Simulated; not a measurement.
# YbAs, PBE with spin-orbit coupling: a self-consistent calculation at fixed positions

Program: an electronic-structure code (development build), plane waves with its own PAW datasets. The cell is a known structure type with other elements put in, at an estimated volume. It was generated, and needn't be a real material.

## Input

Lengths are in Å, energies in eV and positions fractional. Keys for the starting density, mixing and convergence are left out.

```yaml
crystal:
  lattice:
    - [0.0, 2.898297, 2.898297]
    - [2.898297, 0.0, 2.898297]
    - [2.898297, 2.898297, 0.0]
  atoms:
    - { symbol: Yb, position: [0.5, 0.5, 0.5], spin: 1, spin_axis: [0.70711, 0.70711, 0.0] }
    - { symbol: As, position: [0.0, 0.0, 0.0] }
kpoints:
  mp_grid: { grid: [5, 5, 5], shift: [0.0, 0.0, 0.0] }
magnetization:
  noncollinear: true
  spin_orbit: true
scf:
  occupations: { method: fermi_dirac }
hamiltonian:
  pseudopotentials: { kind: paw_fr }
  xc: pbe
basis:
  ecutwfc: 420
```

## Result

- Free energy: -18669.7131 eV per cell, -9334.8566 eV per atom (its zero depends on the PAW datasets)
- Energy extrapolated to zero smearing: -18669.6350 eV per cell
- Valence electrons: 39
- k-points at the start of the run: 27
- Spin: spinor wavefunctions, with every site's spin moment under 0.01 μB

Electrons near each atom are the smooth valence density's integral over a sphere (radii in Å: Yb 1.40, As 1.40). The spheres may overlap, only waves up to 11 Å⁻¹ are summed, and the values aren't ionic charges.

| Atom | Electrons |
|---|---|
| Yb 1 | 21.96 |
| As 2 | 14.17 |

Long-wave Fourier components of the smooth valence density, as its integral over the cell times exp(-iG·r), in electrons:

| h k l | d, Å | Re | Im |
|---|---|---|---|
| 0 0 1 | 3.347 | -6.54 | 0.00 |
| 0 1 0 | 3.347 | -6.54 | 0.00 |
| 1 0 0 | 3.347 | -6.54 | 0.00 |
| 1 1 1 | 3.347 | -6.54 | 0.00 |
| 0 1 1 | 2.898 | 25.9 | 0.00 |
| 1 0 1 | 2.898 | 25.9 | 0.00 |
| 1 1 0 | 2.898 | 25.9 | 0.00 |
| 0 1 -1 | 2.049 | 19.4 | 0.00 |
| 1 0 -1 | 2.049 | 19.4 | 0.00 |
| 1 1 2 | 2.049 | 19.4 | 0.00 |
| 1 2 1 | 2.049 | 19.4 | 0.00 |
| 1 -1 0 | 2.049 | 19.4 | 0.00 |
| 2 1 1 | 2.049 | 19.4 | 0.00 |
| 0 1 2 | 1.748 | -3.99 | 0.00 |

This state isn't known to be the ground state.
